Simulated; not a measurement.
# Si4Sm2Ni4, PBE: a self-consistent calculation at fixed positions

Program: an electronic-structure code (development build), plane waves with its own PAW datasets. The cell is a known structure type with other elements put in, at an estimated volume. It was generated, and needn't be a real material.

## Input

Lengths are in Å, energies in eV and positions fractional. Keys for the starting density, mixing and convergence are left out.

```yaml
crystal:
  lattice:
    - [0.0, 4.01906135, 0.0]
    - [8.0381227, 0.0, 0.0]
    - [2.00953018, 2.00953018, -4.86343875]
  atoms:
    - { symbol: Si, position: [0.384, 0.192, 0.232] }
    - { symbol: Si, position: [0.384, 0.692, 0.232] }
    - { symbol: Si, position: [0.616, 0.308, 0.768] }
    - { symbol: Si, position: [0.616, 0.808, 0.768] }
    - { symbol: Sm, position: [0.0, 0.0, 0.0], spin: 5.0 }
    - { symbol: Sm, position: [0.0, 0.5, 0.0], spin: -5.0 }
    - { symbol: Ni, position: [0.75, 0.125, 0.5], spin: 2.0 }
    - { symbol: Ni, position: [0.75, 0.625, 0.5], spin: -2.0 }
    - { symbol: Ni, position: [0.25, 0.375, 0.5], spin: 2.0 }
    - { symbol: Ni, position: [0.25, 0.875, 0.5], spin: -2.0 }
kpoints:
  mp_grid: { grid: [5, 3, 4], shift: [0.5, 0.0, 0.0] }
magnetization:
  spin_polarized: true
scf:
  occupations: { method: fermi_dirac }
hamiltonian:
  pseudopotentials: { kind: paw }
  xc: pbe
basis:
  ecutwfc: 420
```

## Result

- Free energy: -42398.1619 eV per cell, -4239.8162 eV per atom (its zero depends on the PAW datasets)
- Energy extrapolated to zero smearing: -42397.8395 eV per cell
- Valence electrons: 120
- k-points at the start of the run: 31
- Spin: collinear
- Total spin moment of the cell: about 0.0 μB

Electrons near each atom are the smooth valence density's integral over a sphere (radii in Å: Si 1.40, Sm 1.40, Ni 1.38). The spheres may overlap, only waves up to 11 Å⁻¹ are summed, and the values aren't ionic charges. The spin moments are the program's own, from other spheres that don't overlap.

| Atom | Electrons | Spin moment, μB |
|---|---|---|
| Si 1 | 3.69 | 0.00 |
| Si 2 | 3.69 | 0.00 |
| Si 3 | 3.69 | 0.00 |
| Si 4 | 3.69 | 0.00 |
| Sm 5 | 13.80 | 5.40 |
| Sm 6 | 13.80 | -5.40 |
| Ni 7 | 17.74 | 0.00 |
| Ni 8 | 17.74 | 0.00 |
| Ni 9 | 17.74 | 0.00 |
| Ni 10 | 17.74 | 0.00 |

Long-wave Fourier components of the smooth valence density, as its integral over the cell times exp(-iG·r), in electrons:

| h k l | d, Å | Re | Im |
|---|---|---|---|
| 0 0 1 | 4.863 | -38.4 | 0.00 |
| 0 2 0 | 3.715 | 15.6 | 0.00 |
| 1 0 1 | 3.715 | 15.6 | 0.00 |
| 1 0 0 | 3.715 | 15.6 | 0.00 |
| 0 2 1 | 3.715 | 15.6 | 0.00 |
| 1 2 1 | 2.842 | -32.9 | 0.00 |
| 1 -2 0 | 2.842 | -33.0 | 0.00 |
| 0 2 -1 | 2.523 | 15.6 | 0.00 |
| 1 0 2 | 2.523 | 15.6 | 0.00 |
| 1 0 -1 | 2.523 | 15.6 | 0.00 |
| 0 2 2 | 2.523 | 15.6 | 0.00 |
| 1 -2 1 | 2.454 | 62.7 | 0.00 |
| 1 2 0 | 2.454 | 62.7 | 0.00 |
| 1 2 2 | 2.454 | 62.7 | 0.00 |

This state isn't known to be the ground state. An open f shell has many self-consistent states, and a run often ends in a higher one.
